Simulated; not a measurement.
# Ir4Cm2, PBE: a self-consistent calculation at fixed positions

Program: an electronic-structure code (development build), plane waves with its own PAW datasets. The cell matches entry 1524325 of the Crystallography Open Database, at 1.015 times its volume per atom.

## Input

Lengths are in Å, energies in eV and positions fractional. Keys for the starting density, mixing and convergence are left out.

```yaml
crystal:
  lattice:
    - [0.0, 3.799372, 3.799372]
    - [3.799372, 0.0, 3.799372]
    - [3.799372, 3.799372, 0.0]
  atoms:
    - { symbol: Ir, position: [0.625, 0.625, 0.625] }
    - { symbol: Ir, position: [0.125, 0.625, 0.625] }
    - { symbol: Ir, position: [0.625, 0.625, 0.125] }
    - { symbol: Ir, position: [0.625, 0.125, 0.625] }
    - { symbol: Cm, position: [0.0, 0.0, 0.0] }
    - { symbol: Cm, position: [0.25, 0.25, 0.25] }
kpoints:
  mp_grid: { grid: [4, 4, 4], shift: [0.0, 0.0, 0.0] }
magnetization:
  spin_polarized: false
scf:
  occupations: { method: fermi_dirac }
  lower_state_search: "off"
hamiltonian:
  pseudopotentials: { kind: paw }
  xc: pbe
basis:
  ecutwfc: 420
```

## Result

- Free energy: -80125.8344 eV per cell, -13354.3057 eV per atom (its zero depends on the PAW datasets)
- Energy extrapolated to zero smearing: -80125.3095 eV per cell
- Valence electrons: 104
- k-points at the start of the run: 8
- Spin: not polarised

Electrons near each atom are the smooth valence density's integral over a sphere (radii in Å: Ir 1.40, Cm 1.40). The spheres may overlap, only waves up to 11 Å⁻¹ are summed, and the values aren't ionic charges.

| Atom | Electrons |
|---|---|
| Ir 1 | 16.07 |
| Ir 2 | 16.07 |
| Ir 3 | 16.07 |
| Ir 4 | 16.07 |
| Cm 5 | 15.55 |
| Cm 6 | 15.55 |

Long-wave Fourier components of the smooth valence density, as its integral over the cell times exp(-iG·r), in electrons:

| h k l | d, Å | Re | Im |
|---|---|---|---|
| 0 1 0 | 4.387 | -5.45 | 5.45 |
| 1 0 0 | 4.387 | -5.45 | 5.45 |
| 0 0 1 | 4.387 | -5.45 | 5.45 |
| 1 1 1 | 4.387 | -5.45 | -5.45 |
| 1 -1 0 | 2.687 | 16.8 | 0.00 |
| 0 1 -1 | 2.687 | 16.8 | 0.00 |
| 1 0 -1 | 2.687 | 16.8 | 0.00 |
| 1 2 1 | 2.687 | 16.8 | 0.00 |
| 2 1 1 | 2.687 | 16.8 | 0.00 |
| 1 1 2 | 2.687 | 16.8 | 0.00 |
| 1 2 0 | 2.291 | 16.9 | 16.9 |
| 1 -1 1 | 2.291 | 16.9 | -16.9 |
| 1 -1 -1 | 2.291 | 16.9 | 16.9 |
| 2 1 0 | 2.291 | 16.9 | 16.9 |

This state isn't known to be the ground state.
